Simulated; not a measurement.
# Cu2Ni2Se2, r2SCAN +U with spin-orbit coupling: a self-consistent calculation at fixed positions

Program: an electronic-structure code (development build), plane waves with its own PAW datasets. The cell is a known structure type with other elements put in, at an estimated volume. It was generated, and needn't be a real material.

## Input

Lengths are in Å, energies in eV and positions fractional. Keys for the starting density, mixing and convergence are left out.

```yaml
crystal:
  lattice:
    - [3.870715, 0.0, 0.0]
    - [0.0, 3.837712, 0.0]
    - [0.0, 0.0, 5.949869]
  atoms:
    - { symbol: Cu, position: [0.25, 0.75, 0.105], spin: 1, spin_axis: [1.0, 0.0, 0.0] }
    - { symbol: Cu, position: [0.75, 0.25, 0.895], spin: 1, spin_axis: [1.0, 0.0, 0.0] }
    - { symbol: Ni, position: [0.25, 0.25, 0.449], spin: 2, spin_axis: [1.0, 0.0, 0.0] }
    - { symbol: Ni, position: [0.75, 0.75, 0.551], spin: 2, spin_axis: [1.0, 0.0, 0.0] }
    - { symbol: Se, position: [0.25, 0.25, 0.873] }
    - { symbol: Se, position: [0.75, 0.75, 0.127] }
kpoints:
  mp_grid: { grid: [5, 5, 3], shift: [0.5, 0.0, 0.5] }
magnetization:
  noncollinear: true
  spin_orbit: true
scf:
  occupations: { method: fermi_dirac }
hamiltonian:
  pseudopotentials: { kind: paw_fr }
  xc: r2scan
  hubbard:
    projectors: all-electron-ortho-atomic
    sites:
      - { species: Cu, l: d, u_eff: 6.28 }
      - { species: Ni, l: d, u_eff: 1.05 }
basis:
  ecutwfc: 500
```

## Result

- Free energy: -35885.6612 eV per cell, -5980.9435 eV per atom (its zero depends on the PAW datasets)
- Energy extrapolated to zero smearing: -35885.6159 eV per cell
- Valence electrons: 106
- k-points at the start of the run: 18
- Spin: spinor wavefunctions
- Total spin moment of the cell: about (1.9, 0.0, 0.0) μB

Electrons near each atom are the smooth valence density's integral over a sphere (radii in Å: Cu 1.40, Ni 1.38, Se 1.40). The spheres may overlap, only waves up to 11 Å⁻¹ are summed, and the values aren't ionic charges. The spin moments are the program's own, under a smooth weight round each atom that overlaps its neighbours', so an atom can show some of a neighbour's spin and they needn't add up to the total.

| Atom | Electrons | Spin moment (x, y, z), μB |
|---|---|---|
| Cu 1 | 20.16 | 0.03, 0.00, 0.00 |
| Cu 2 | 20.16 | 0.03, 0.00, 0.00 |
| Ni 3 | 17.13 | 0.86, 0.00, 0.00 |
| Ni 4 | 17.13 | 0.86, 0.00, 0.00 |
| Se 5 | 16.28 | 0.04, 0.00, 0.00 |
| Se 6 | 16.28 | 0.04, 0.00, 0.00 |

Eigenvalues of the Hubbard occupation matrices (spin and orbital together):

- Cu 1 3d: 0.93 0.94 0.98 0.99 0.99 0.99 0.99 0.99 0.99 0.99
- Cu 2 3d: 0.93 0.94 0.98 0.99 0.99 0.99 0.99 0.99 0.99 0.99
- Ni 3 3d: 0.25 0.85 0.94 0.95 0.96 0.97 0.97 0.98 0.99 0.99
- Ni 4 3d: 0.25 0.85 0.94 0.95 0.96 0.97 0.97 0.98 0.99 0.99

Long-wave Fourier components of the smooth valence density, as its integral over the cell times exp(-iG·r), in electrons:

| h k l | d, Å | Re | Im |
|---|---|---|---|
| 0 0 1 | 5.950 | 16.3 | 0.00 |
| 1 0 1 | 3.245 | -10.9 | 0.00 |
| 1 0 -1 | 3.245 | 10.9 | 0.00 |
| 0 1 1 | 3.225 | 26.0 | 0.00 |
| 0 1 -1 | 3.225 | -26.0 | 0.00 |
| 0 0 2 | 2.975 | 28.4 | 0.00 |
| 1 1 0 | 2.725 | -18.3 | 0.00 |
| 1 -1 0 | 2.725 | 18.3 | 0.00 |
| 1 1 1 | 2.478 | 31.0 | 0.00 |
| 1 1 -1 | 2.478 | 31.0 | 0.00 |
| 1 -1 1 | 2.478 | -31.0 | 0.00 |
| 1 -1 -1 | 2.478 | -31.0 | 0.00 |
| 1 0 2 | 2.359 | 7.49 | 0.00 |
| 1 0 -2 | 2.359 | -7.49 | 0.00 |

This state isn't known to be the ground state.
